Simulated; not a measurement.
# Ca3Li3Pb3, a composed functional: a self-consistent calculation at fixed positions

Program: an electronic-structure code (development build), plane waves with its own PAW datasets. The cell is strained, with displaced atoms. It was generated, and needn't be a real material.

## Input

Lengths are in Å, energies in eV and positions fractional. Keys for the starting density, mixing and convergence are left out.

```yaml
crystal:
  lattice:
    - [2.349912, 4.439306, -0.005669]
    - [-2.470144, 4.508721, 0.041017]
    - [-0.10401, 0.045466, 11.386165]
  atoms:
    - { symbol: Ca, position: [0.004532, 0.0047, 0.326886] }
    - { symbol: Ca, position: [0.962257, 0.002257, 0.690868] }
    - { symbol: Ca, position: [0.026191, 0.958811, 0.017488] }
    - { symbol: Li, position: [0.680133, 0.636365, 0.21953] }
    - { symbol: Li, position: [0.62555, 0.662406, 0.789823] }
    - { symbol: Li, position: [0.348757, 0.325021, 0.49508] }
    - { symbol: Pb, position: [0.321969, 0.286527, 0.145508] }
    - { symbol: Pb, position: [0.283678, 0.352599, 0.864956] }
    - { symbol: Pb, position: [0.702615, 0.659783, 0.513378] }
kpoints:
  mp_grid: { grid: [4, 4, 2], shift: [0.5, 0.0, 0.5] }
magnetization:
  spin_polarized: false
scf:
  occupations: { method: cold, width: 0.1744 }
  lower_state_search: "off"
hamiltonian:
  pseudopotentials: { kind: paw }
  xc: { exchange: r2scan, correlation: pbe }
basis:
  ecutwfc: 500
```

## Result

- Free energy: -41842.2468 eV per cell, -4649.1385 eV per atom (its zero depends on the PAW datasets)
- Energy extrapolated to zero smearing: -41842.2503 eV per cell
- Valence electrons: 81
- k-points at the start of the run: 16
- Spin: not polarised

Electrons near each atom are the smooth valence density's integral over a sphere (radii in Å: Ca 1.40, Li 1.40, Pb 1.40). The spheres may overlap, only waves up to 11 Å⁻¹ are summed, and the values aren't ionic charges.

| Atom | Electrons |
|---|---|
| Ca 1 | 8.32 |
| Ca 2 | 8.33 |
| Ca 3 | 8.38 |
| Li 4 | 2.61 |
| Li 5 | 2.60 |
| Li 6 | 2.60 |
| Pb 7 | 12.15 |
| Pb 8 | 12.11 |
| Pb 9 | 12.11 |

Long-wave Fourier components of the smooth valence density, as its integral over the cell times exp(-iG·r), in electrons:

| h k l | d, Å | Re | Im |
|---|---|---|---|
| 0 0 1 | 11.384 | 3.64 | -0.16 |
| 0 0 2 | 5.692 | 2.42 | -1.85 |
| 1 1 0 | 4.473 | -2.64 | 6.03 |
| 0 1 0 | 4.292 | 3.54 | -6.24 |
| 1 0 0 | 4.194 | 7.56 | -7.06 |
| 1 1 1 | 4.174 | -2.24 | 14.3 |
| 1 1 -1 | 4.152 | 0.95 | 13.3 |
| 0 1 1 | 4.043 | -1.13 | -17.8 |
| 0 1 -1 | 3.989 | 3.86 | -11.3 |
| 1 0 -1 | 3.951 | 2.72 | -20.2 |
| 1 0 1 | 3.919 | -1.21 | -19.2 |
| 0 0 3 | 3.795 | -11.6 | -0.23 |
| 1 1 2 | 3.530 | -5.67 | -2.38 |
| 1 1 -2 | 3.504 | -3.99 | -5.37 |

This state isn't known to be the ground state.
